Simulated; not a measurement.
# Mo2Rb4O8, PBE: a self-consistent calculation at fixed positions

Program: an electronic-structure code (development build), plane waves with its own PAW datasets. The cell is strained, with displaced atoms. It was generated, and needn't be a real material.

## Input

Lengths are in Å, energies in eV and positions fractional. Keys for the starting density, mixing and convergence are left out.

```yaml
crystal:
  lattice:
    - [-0.010595, 6.215921, 0.016653]
    - [6.385461, -3.118823, 0.003825]
    - [3.363891, -0.024578, -7.043532]
  atoms:
    - { symbol: Mo, position: [0.190177, 0.357459, 0.761803] }
    - { symbol: Mo, position: [0.838846, 0.696954, 0.199914] }
    - { symbol: Rb, position: [0.526213, 0.049707, 0.739832] }
    - { symbol: Rb, position: [0.503551, 0.979288, 0.244878] }
    - { symbol: O, position: [0.331127, 0.657653, 0.632789] }
    - { symbol: O, position: [0.657099, 0.332688, 0.376294] }
    - { symbol: O, position: [0.100207, 0.180426, 0.623137] }
    - { symbol: O, position: [0.938649, 0.833456, 0.359215] }
    - { symbol: Rb, position: [0.885363, 0.712984, 0.731581] }
    - { symbol: Rb, position: [0.140859, 0.300836, 0.296974] }
    - { symbol: O, position: [0.363036, 0.294114, 0.958276] }
    - { symbol: O, position: [0.094405, 0.672587, 0.085952] }
    - { symbol: O, position: [0.588997, 0.712249, 0.098262] }
    - { symbol: O, position: [0.882113, 0.297727, 0.924152] }
kpoints:
  mp_grid: { grid: [4, 3, 3], shift: [0.0, 0.5, 0.5] }
magnetization:
  spin_polarized: false
scf:
  occupations: { method: fermi_dirac }
  lower_state_search: "off"
hamiltonian:
  pseudopotentials: { kind: paw }
  xc: pbe
basis:
  ecutwfc: 420
```

## Result

- Free energy: -27526.1400 eV per cell, -1966.1529 eV per atom (its zero depends on the PAW datasets)
- Energy extrapolated to zero smearing: -27526.1400 eV per cell
- Valence electrons: 112
- k-points at the start of the run: 19
- Spin: not polarised

Electrons near each atom are the smooth valence density's integral over a sphere (radii in Å: Mo 1.40, Rb 1.40, O 0.95). The spheres may overlap, only waves up to 11 Å⁻¹ are summed, and the values aren't ionic charges.

| Atom | Electrons |
|---|---|
| Mo 1 | 13.50 |
| Mo 2 | 13.45 |
| Rb 3 | 7.48 |
| Rb 4 | 7.49 |
| O 5 | 5.72 |
| O 6 | 5.48 |
| O 7 | 5.66 |
| O 8 | 5.67 |
| Rb 9 | 7.50 |
| Rb 10 | 7.56 |
| O 11 | 5.56 |
| O 12 | 5.56 |
| O 13 | 5.69 |
| O 14 | 5.49 |

Long-wave Fourier components of the smooth valence density, as its integral over the cell times exp(-iG·r), in electrons:

| h k l | d, Å | Re | Im |
|---|---|---|---|
| 0 0 1 | 7.050 | 6.03 | -1.69 |
| 0 1 1 | 5.862 | 12.2 | 0.45 |
| 0 1 0 | 5.763 | -9.01 | -0.18 |
| 1 -1 0 | 5.473 | 9.26 | 1.70 |
| 1 0 0 | 5.469 | 10.2 | -2.43 |
| 1 -1 -1 | 4.839 | 13.6 | 1.18 |
| 1 0 1 | 4.809 | 16.7 | 3.01 |
| 1 0 -1 | 3.957 | -18.8 | 2.32 |
| 1 -1 1 | 3.943 | -16.5 | -2.72 |
| 0 1 2 | 3.825 | 21.3 | -3.53 |
| 0 1 -1 | 3.743 | -22.5 | 5.32 |
| 0 0 2 | 3.525 | -24.8 | -5.53 |
| 1 -2 -1 | 3.497 | -4.51 | 1.81 |
| 1 1 1 | 3.484 | -9.57 | 1.74 |

This state isn't known to be the ground state.
